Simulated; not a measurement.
# Os8, PBE: a self-consistent calculation at fixed positions

Program: an electronic-structure code (development build), plane waves with its own PAW datasets. The cell is strained, with displaced atoms. It was generated, and needn't be a real material.

## Input

Lengths are in Å, energies in eV and positions fractional. Keys for the starting density, mixing and convergence are left out.

```yaml
crystal:
  lattice:
    - [4.154665, 2.38463, 0.047302]
    - [-2.891412, 4.979939, 0.027737]
    - [0.026396, 0.040527, 4.426539]
  atoms:
    - { symbol: Os, position: [0.17302, 0.256575, 0.242388] }
    - { symbol: Os, position: [0.144604, 0.711698, 0.253821] }
    - { symbol: Os, position: [0.70369, 0.982245, 0.230421] }
    - { symbol: Os, position: [0.675576, 0.495166, 0.285421] }
    - { symbol: Os, position: [0.33657, 0.505119, 0.721101] }
    - { symbol: Os, position: [0.347946, 0.010166, 0.725917] }
    - { symbol: Os, position: [0.807319, 0.25759, 0.748841] }
    - { symbol: Os, position: [0.899327, 0.762976, 0.71621] }
kpoints:
  mp_grid: { grid: [4, 3, 4], shift: [0.0, 0.0, 0.0] }
magnetization:
  spin_polarized: false
scf:
  occupations: { method: fermi_dirac }
  lower_state_search: "off"
hamiltonian:
  pseudopotentials: { kind: paw }
  xc: pbe
basis:
  ecutwfc: 420
```

## Result

- Free energy: -91073.2465 eV per cell, -11384.1558 eV per atom (its zero depends on the PAW datasets)
- Energy extrapolated to zero smearing: -91073.1456 eV per cell
- Valence electrons: 128
- k-points at the start of the run: 26
- Spin: not polarised

Electrons near each atom are the smooth valence density's integral over a sphere (radii in Å: Os 1.40). The spheres may overlap, only waves up to 11 Å⁻¹ are summed, and the values aren't ionic charges.

| Atom | Electrons |
|---|---|
| Os 1 | 14.91 |
| Os 2 | 15.24 |
| Os 3 | 14.90 |
| Os 4 | 15.08 |
| Os 5 | 15.09 |
| Os 6 | 14.88 |
| Os 7 | 14.96 |
| Os 8 | 15.20 |

Long-wave Fourier components of the smooth valence density, as its integral over the cell times exp(-iG·r), in electrons:

| h k l | d, Å | Re | Im |
|---|---|---|---|
| 0 1 0 | 5.758 | -3.42 | 0.26 |
| 1 0 0 | 4.790 | 5.13 | 0.40 |
| 0 0 1 | 4.426 | -7.60 | -0.21 |
| 1 -1 0 | 3.692 | -1.45 | -2.79 |
| 1 1 0 | 3.673 | 1.21 | 9.91 |
| 0 1 1 | 3.526 | 4.96 | 0.56 |
| 0 1 -1 | 3.493 | 2.62 | -5.78 |
| 1 0 1 | 3.283 | 3.63 | -2.49 |
| 1 0 -1 | 3.219 | -2.01 | 3.30 |
| 0 2 0 | 2.879 | 0.85 | -0.28 |
| 1 1 1 | 2.857 | -1.66 | 5.02 |
| 1 -1 1 | 2.847 | 3.51 | -0.44 |
| 1 -1 -1 | 2.823 | -6.77 | 8.68 |
| 1 1 -1 | 2.797 | -0.30 | -3.98 |

This state isn't known to be the ground state.
